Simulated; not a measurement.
# ThAs, PBEsol: a self-consistent calculation at fixed positions

Program: an electronic-structure code (development build), plane waves with its own PAW datasets. The cell is a crystal's, with a point defect. It was generated, and needn't be a real material.

## Input

Lengths are in Å, energies in eV and positions fractional. Keys for the starting density, mixing and convergence are left out.

```yaml
crystal:
  lattice:
    - [-0.007309, 3.058801, 2.957148]
    - [3.042188, -0.067692, 3.017531]
    - [2.993819, 3.070816, -0.019324]
  atoms:
    - { symbol: Th, position: [0.957483, 0.018895, 0.003596] }
    - { symbol: As, position: [0.487497, 0.508901, 0.526549] }
kpoints:
  mp_grid: { grid: [5, 5, 5], shift: [0.0, 0.5, 0.0] }
magnetization:
  spin_polarized: false
scf:
  occupations: { method: methfessel_paxton, width: 0.1167 }
  lower_state_search: "off"
hamiltonian:
  pseudopotentials: { kind: paw }
  xc: pbesol
basis:
  ecutwfc: 420
```

## Result

- Free energy: -17871.7402 eV per cell, -8935.8701 eV per atom (its zero depends on the PAW datasets)
- Energy extrapolated to zero smearing: -17871.7398 eV per cell
- Valence electrons: 27
- k-points at the start of the run: 63
- Spin: not polarised

Electrons near each atom are the smooth valence density's integral over a sphere (radii in Å: Th 1.40, As 1.40). The spheres may overlap, only waves up to 11 Å⁻¹ are summed, and the values aren't ionic charges.

| Atom | Electrons |
|---|---|
| Th 1 | 8.50 |
| As 2 | 14.27 |

Long-wave Fourier components of the smooth valence density, as its integral over the cell times exp(-iG·r), in electrons:

| h k l | d, Å | Re | Im |
|---|---|---|---|
| 0 1 0 | 3.576 | -6.09 | 0.01 |
| 0 0 1 | 3.501 | -5.97 | 1.74 |
| 1 0 0 | 3.482 | -6.27 | 0.45 |
| 1 1 1 | 3.473 | -6.05 | 2.22 |
| 1 0 1 | 3.098 | 14.2 | 0.07 |
| 0 1 1 | 3.021 | 13.7 | -2.78 |
| 1 1 0 | 2.996 | 13.8 | 0.78 |
| 1 -1 0 | 2.182 | 9.15 | 1.63 |
| 0 1 -1 | 2.182 | 9.27 | 0.71 |
| 1 1 2 | 2.144 | 8.72 | -2.20 |
| 1 2 1 | 2.142 | 8.92 | -1.51 |
| 2 1 1 | 2.126 | 8.86 | 0.03 |
| 1 0 -1 | 2.113 | 8.60 | 2.22 |
| 1 -1 1 | 1.883 | -5.91 | 0.47 |

This state isn't known to be the ground state.
